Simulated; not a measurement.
# SnCs2I6, r2SCAN: a self-consistent calculation at fixed positions

Program: an electronic-structure code (development build), plane waves with its own PAW datasets. The cell is a known structure type with other elements put in, at an estimated volume. It was generated, and needn't be a real material.

## Input

Lengths are in Å, energies in eV and positions fractional. Keys for the starting density, mixing and convergence are left out.

```yaml
crystal:
  lattice:
    - [0.0, 5.919812, 5.919812]
    - [5.919812, 0.0, 5.919812]
    - [5.919812, 5.919812, 0.0]
  atoms:
    - { symbol: Sn, position: [0.0, 0.0, 0.0] }
    - { symbol: Cs, position: [0.25, 0.25, 0.25] }
    - { symbol: Cs, position: [0.75, 0.75, 0.75] }
    - { symbol: I, position: [0.755, 0.245, 0.245] }
    - { symbol: I, position: [0.245, 0.755, 0.245] }
    - { symbol: I, position: [0.245, 0.755, 0.755] }
    - { symbol: I, position: [0.755, 0.245, 0.755] }
    - { symbol: I, position: [0.245, 0.245, 0.755] }
    - { symbol: I, position: [0.755, 0.755, 0.245] }
kpoints:
  mp_grid: { grid: [3, 3, 3], shift: [0.0, 0.0, 0.0] }
magnetization:
  spin_polarized: false
scf:
  occupations: { method: fermi_dirac, width: 0.0882 }
  lower_state_search: "off"
hamiltonian:
  pseudopotentials: { kind: paw }
  xc: r2scan
basis:
  ecutwfc: 500
```

## Result

- Free energy: -62588.3055 eV per cell, -6954.2562 eV per atom (its zero depends on the PAW datasets)
- Energy extrapolated to zero smearing: -62588.2978 eV per cell
- Valence electrons: 134
- k-points at the start of the run: 4
- Spin: not polarised

Electrons near each atom are the smooth valence density's integral over a sphere (radii in Å: Sn 1.40, Cs 1.40, I 1.40). The spheres may overlap, only waves up to 11 Å⁻¹ are summed, and the values aren't ionic charges.

| Atom | Electrons |
|---|---|
| Sn 1 | 12.03 |
| Cs 2 | 6.65 |
| Cs 3 | 6.65 |
| I 4 | 15.08 |
| I 5 | 15.08 |
| I 6 | 15.08 |
| I 7 | 15.08 |
| I 8 | 15.08 |
| I 9 | 15.08 |

Long-wave Fourier components of the smooth valence density, as its integral over the cell times exp(-iG·r), in electrons:

| h k l | d, Å | Re | Im |
|---|---|---|---|
| 1 1 1 | 6.836 | 15.1 | 0.00 |
| 0 0 1 | 6.836 | 15.1 | 0.00 |
| 0 1 0 | 6.836 | 15.1 | 0.00 |
| 1 0 0 | 6.836 | 15.1 | 0.00 |
| 0 1 1 | 5.920 | 28.0 | 0.00 |
| 1 0 1 | 5.920 | 28.0 | 0.00 |
| 1 1 0 | 5.920 | 28.0 | 0.00 |
| 1 1 2 | 4.186 | -5.75 | 0.00 |
| 1 -1 0 | 4.186 | -5.75 | 0.00 |
| 0 1 -1 | 4.186 | -5.75 | 0.00 |
| 1 0 -1 | 4.186 | -5.75 | 0.00 |
| 1 2 1 | 4.186 | -5.75 | 0.00 |
| 2 1 1 | 4.186 | -5.75 | 0.00 |
| 0 1 2 | 3.570 | 8.44 | 0.00 |

This state isn't known to be the ground state.
